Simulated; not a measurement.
# LaB6, PBE: a self-consistent calculation at fixed positions

Program: an electronic-structure code (development build), plane waves with its own PAW datasets. The cell matches entry 1000055 of the Crystallography Open Database, at 0.982 times its volume per atom.

## Input

Lengths are in Å, energies in eV and positions fractional. Keys for the starting density, mixing and convergence are left out.

```yaml
crystal:
  lattice:
    - [4.132061, 0.0, 0.0]
    - [0.0, 4.132061, 0.0]
    - [0.0, 0.0, 4.132061]
  atoms:
    - { symbol: La, position: [0.0, 0.0, 0.0] }
    - { symbol: B, position: [0.5, 0.5, 0.2021] }
    - { symbol: B, position: [0.5, 0.5, 0.7979] }
    - { symbol: B, position: [0.2021, 0.5, 0.5] }
    - { symbol: B, position: [0.7979, 0.5, 0.5] }
    - { symbol: B, position: [0.5, 0.2021, 0.5] }
    - { symbol: B, position: [0.5, 0.7979, 0.5] }
kpoints:
  mp_grid: { grid: [4, 4, 4], shift: [0.0, 0.0, 0.0] }
magnetization:
  spin_polarized: false
scf:
  occupations: { method: fermi_dirac }
  lower_state_search: "off"
hamiltonian:
  pseudopotentials: { kind: paw }
  xc: pbe
basis:
  ecutwfc: 420
```

## Result

- Free energy: -7189.4441 eV per cell, -1027.0634 eV per atom (its zero depends on the PAW datasets)
- Energy extrapolated to zero smearing: -7189.4169 eV per cell
- Valence electrons: 29
- k-points at the start of the run: 10
- Spin: not polarised

Electrons near each atom are the smooth valence density's integral over a sphere (radii in Å: La 1.40, B 1.15). The spheres may overlap, only waves up to 11 Å⁻¹ are summed, and the values aren't ionic charges.

| Atom | Electrons |
|---|---|
| La 1 | 8.21 |
| B 2 | 3.64 |
| B 3 | 3.64 |
| B 4 | 3.64 |
| B 5 | 3.64 |
| B 6 | 3.64 |
| B 7 | 3.64 |

Long-wave Fourier components of the smooth valence density, as its integral over the cell times exp(-iG·r), in electrons:

| h k l | d, Å | Re | Im |
|---|---|---|---|
| 0 0 1 | 4.132 | -0.78 | 0.00 |
| 0 1 0 | 4.132 | -0.78 | 0.00 |
| 1 0 0 | 4.132 | -0.78 | 0.00 |
| 0 1 1 | 2.922 | 4.89 | 0.00 |
| 0 1 -1 | 2.922 | 4.89 | 0.00 |
| 1 0 1 | 2.922 | 4.89 | 0.00 |
| 1 0 -1 | 2.922 | 4.89 | 0.00 |
| 1 1 0 | 2.922 | 4.89 | 0.00 |
| 1 -1 0 | 2.922 | 4.89 | 0.00 |
| 1 1 1 | 2.386 | 4.20 | 0.00 |
| 1 1 -1 | 2.386 | 4.20 | 0.00 |
| 1 -1 1 | 2.386 | 4.20 | 0.00 |
| 1 -1 -1 | 2.386 | 4.20 | 0.00 |
| 0 0 2 | 2.066 | 3.07 | 0.00 |

This state isn't known to be the ground state.
